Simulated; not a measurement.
# Se2CrK, r2SCAN +U with spin-orbit coupling: a self-consistent calculation at fixed positions

Program: an electronic-structure code (development build), plane waves with its own PAW datasets. The cell is strained, with displaced atoms. It was generated, and needn't be a real material.

## Input

Lengths are in Å, energies in eV and positions fractional. Keys for the starting density, mixing and convergence are left out.

```yaml
crystal:
  lattice:
    - [0.008741, 3.775515, -0.02052]
    - [3.507266, -1.880186, -0.058912]
    - [-1.009178, 1.925143, -7.77748]
  atoms:
    - { symbol: Se, position: [0.780494, 0.723263, 0.178467] }
    - { symbol: Se, position: [0.218828, 0.273423, 0.814956] }
    - { symbol: Cr, position: [0.496183, 0.996649, 0.003695], spin: 3, spin_axis: [-0.12497, 0.23839, -0.96309] }
    - { symbol: K, position: [0.007754, 0.50295, 0.501762] }
kpoints:
  mp_grid: { grid: [6, 5, 3], shift: [0.0, 0.5, 0.0] }
magnetization:
  noncollinear: true
  spin_orbit: true
scf:
  occupations: { method: fermi_dirac }
hamiltonian:
  pseudopotentials: { kind: paw_fr }
  xc: r2scan
  hubbard:
    projectors: all-electron-ortho-atomic
    sites: [{ species: Cr, l: d, u_eff: 5.68 }]
basis:
  ecutwfc: 500
```

## Result

- Free energy: -15875.0509 eV per cell, -3968.7627 eV per atom (its zero depends on the PAW datasets)
- Energy extrapolated to zero smearing: -15875.0445 eV per cell
- Valence electrons: 55
- k-points at the start of the run: 90
- Spin: spinor wavefunctions
- Total spin moment of the cell: about (-0.4, 0.7, -2.9) μB

Electrons near each atom are the smooth valence density's integral over a sphere (radii in Å: Se 1.40, Cr 1.40, K 1.40). The spheres may overlap, only waves up to 11 Å⁻¹ are summed, and the values aren't ionic charges. The spin moments are the program's own, under a smooth weight round each atom that overlaps its neighbours', so an atom can show some of a neighbour's spin and they needn't add up to the total.

| Atom | Electrons | Spin moment (x, y, z), μB |
|---|---|---|
| Se 1 | 15.08 | 0.03, -0.06, 0.26 |
| Se 2 | 15.04 | 0.04, -0.07, 0.28 |
| Cr 3 | 12.95 | -0.43, 0.81, -3.29 |
| K 4 | 7.83 | 0.00, 0.00, 0.01 |

Eigenvalues of the Hubbard occupation matrices (spin and orbital together):

- Cr 3 3d: 0.02 0.03 0.03 0.10 0.13 0.61 0.72 0.99 0.99 0.99

Long-wave Fourier components of the smooth valence density, as its integral over the cell times exp(-iG·r), in electrons:

| h k l | d, Å | Re | Im |
|---|---|---|---|
| 0 0 1 | 7.785 | 17.5 | 0.05 |
| 0 0 2 | 3.893 | 0.16 | -1.32 |
| 0 1 0 | 3.491 | 0.72 | 0.29 |
| 0 1 -1 | 3.325 | -7.04 | 0.63 |
| 1 0 0 | 3.284 | 0.04 | -0.49 |
| 1 -1 1 | 3.282 | -2.62 | -0.01 |
| 1 0 1 | 3.227 | 7.15 | 0.82 |
| 1 -1 0 | 3.201 | 6.35 | -0.05 |
| 0 1 1 | 3.062 | 33.1 | 0.40 |
| 1 -1 2 | 2.874 | -32.5 | 0.04 |
| 1 0 -1 | 2.859 | -31.0 | 0.07 |
| 0 1 -2 | 2.754 | -9.05 | 0.99 |
| 1 0 2 | 2.749 | 8.43 | 0.42 |
| 1 -1 -1 | 2.718 | 10.1 | -0.73 |

This state isn't known to be the ground state.
